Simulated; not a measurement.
# ReF6Rb2Li, r2SCAN: a self-consistent calculation at fixed positions

Program: an electronic-structure code (development build), plane waves with its own PAW datasets. The cell is a crystal's, with a point defect. It was generated, and needn't be a real material.

## Input

Lengths are in Å, energies in eV and positions fractional. Keys for the starting density, mixing and convergence are left out.

```yaml
crystal:
  lattice:
    - [3.187054, 5.359643, 0.134069]
    - [-3.288474, 5.418198, -0.041378]
    - [0.138121, 0.04213, 4.906342]
  atoms:
    - { symbol: Re, position: [0.010325, 0.003472, 0.011529] }
    - { symbol: F, position: [0.29047, 0.849053, 0.191528] }
    - { symbol: F, position: [0.859608, 0.312707, 0.248937] }
    - { symbol: F, position: [0.848035, 0.862832, 0.240332] }
    - { symbol: F, position: [0.164256, 0.181555, 0.768757] }
    - { symbol: F, position: [0.13746, 0.702506, 0.763117] }
    - { symbol: F, position: [0.714623, 0.137566, 0.771921] }
    - { symbol: Rb, position: [0.320426, 0.366756, 0.307411] }
    - { symbol: Rb, position: [0.642045, 0.681266, 0.681331] }
    - { symbol: Li, position: [0.024519, 0.885155, 0.547498] }
kpoints:
  mp_grid: { grid: [4, 3, 4], shift: [0.0, 0.5, 0.5] }
magnetization:
  spin_polarized: false
scf:
  occupations: { method: fermi_dirac }
  lower_state_search: "off"
hamiltonian:
  pseudopotentials: { kind: paw }
  xc: r2scan
basis:
  ecutwfc: 500
```

## Result

- Free energy: -22506.2933 eV per cell, -2250.6293 eV per atom (its zero depends on the PAW datasets)
- Energy extrapolated to zero smearing: -22506.1431 eV per cell
- Valence electrons: 78
- k-points at the start of the run: 24
- Spin: not polarised

Electrons near each atom are the smooth valence density's integral over a sphere (radii in Å: Re 1.40, F 0.96, Rb 1.40, Li 1.40). The spheres may overlap, only waves up to 11 Å⁻¹ are summed, and the values aren't ionic charges.

| Atom | Electrons |
|---|---|
| Re 1 | 14.19 |
| F 2 | 6.83 |
| F 3 | 6.73 |
| F 4 | 6.78 |
| F 5 | 6.70 |
| F 6 | 6.82 |
| F 7 | 6.73 |
| Rb 8 | 7.44 |
| Rb 9 | 7.44 |
| Li 10 | 5.16 |

Long-wave Fourier components of the smooth valence density, as its integral over the cell times exp(-iG·r), in electrons:

| h k l | d, Å | Re | Im |
|---|---|---|---|
| 0 1 0 | 5.593 | 17.3 | 1.84 |
| 1 0 0 | 5.499 | 20.0 | -2.10 |
| 1 1 0 | 5.388 | 17.8 | 1.31 |
| 0 0 1 | 4.900 | 9.29 | 0.11 |
| 1 0 1 | 3.765 | 10.3 | -3.59 |
| 0 1 -1 | 3.758 | 13.3 | -1.79 |
| 1 1 1 | 3.658 | 10.8 | -4.42 |
| 0 1 1 | 3.617 | 11.9 | -0.02 |
| 1 1 -1 | 3.593 | 11.6 | -0.50 |
| 1 0 -1 | 3.560 | 9.50 | -1.12 |
| 1 -1 0 | 3.234 | 9.10 | 1.70 |
| 1 2 0 | 3.166 | 7.31 | 4.57 |
| 2 1 0 | 3.115 | 8.85 | 2.19 |
| 0 2 0 | 2.796 | -9.90 | 4.17 |

This state isn't known to be the ground state.
